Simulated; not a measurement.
# C4Cu2Hg, PBE: a self-consistent calculation at fixed positions

Program: an electronic-structure code (development build), plane waves with its own PAW datasets. The cell is a known structure type with other elements put in, at an estimated volume. It was generated, and needn't be a real material.

## Input

Lengths are in Å, energies in eV and positions fractional. Keys for the starting density, mixing and convergence are left out.

```yaml
crystal:
  lattice:
    - [0.0, 4.23598, 0.0]
    - [4.23598, 0.0, 0.0]
    - [2.11799, 2.11799, -4.256493]
  atoms:
    - { symbol: C, position: [0.4, 0.4, 0.74] }
    - { symbol: C, position: [0.6, 0.14, 0.26] }
    - { symbol: C, position: [0.86, 0.86, 0.74] }
    - { symbol: C, position: [0.14, 0.6, 0.26] }
    - { symbol: Cu, position: [0.75, 0.25, 0.5] }
    - { symbol: Cu, position: [0.25, 0.75, 0.5] }
    - { symbol: Hg, position: [0.0, 0.0, 0.0] }
kpoints:
  mp_grid: { grid: [5, 5, 4], shift: [0.0, 0.0, 0.5] }
magnetization:
  spin_polarized: false
scf:
  occupations: { method: fermi_dirac }
  lower_state_search: "off"
hamiltonian:
  pseudopotentials: { kind: paw }
  xc: pbe
basis:
  ecutwfc: 420
```

## Result

- Free energy: -28047.7596 eV per cell, -4006.8228 eV per atom (its zero depends on the PAW datasets)
- Energy extrapolated to zero smearing: -28047.6846 eV per cell
- Valence electrons: 74
- k-points at the start of the run: 30
- Spin: not polarised

Electrons near each atom are the smooth valence density's integral over a sphere (radii in Å: C 1.06, Cu 1.40, Hg 1.40). The spheres may overlap, only waves up to 11 Å⁻¹ are summed, and the values aren't ionic charges.

| Atom | Electrons |
|---|---|
| C 1 | 3.88 |
| C 2 | 3.88 |
| C 3 | 3.88 |
| C 4 | 3.88 |
| Cu 5 | 20.10 |
| Cu 6 | 20.10 |
| Hg 7 | 19.47 |

Long-wave Fourier components of the smooth valence density, as its integral over the cell times exp(-iG·r), in electrons:

| h k l | d, Å | Re | Im |
|---|---|---|---|
| 0 0 1 | 4.256 | -18.0 | 0.00 |
| 0 1 0 | 3.792 | 13.5 | 0.00 |
| 0 1 1 | 3.792 | 13.5 | 0.00 |
| 1 0 0 | 3.792 | 13.5 | 0.00 |
| 1 0 1 | 3.792 | 13.5 | 0.00 |
| 1 1 1 | 2.995 | -16.4 | 0.00 |
| 1 -1 0 | 2.995 | -16.4 | 0.00 |
| 1 1 0 | 2.450 | 36.1 | 6.86 |
| 1 1 2 | 2.450 | 36.1 | -6.87 |
| 1 -1 1 | 2.450 | 36.0 | 6.87 |
| 1 -1 -1 | 2.450 | 36.0 | -6.87 |
| 0 1 2 | 2.358 | 10.4 | 0.00 |
| 0 1 -1 | 2.358 | 10.4 | 0.00 |
| 1 0 2 | 2.358 | 10.4 | 0.00 |

This state isn't known to be the ground state.
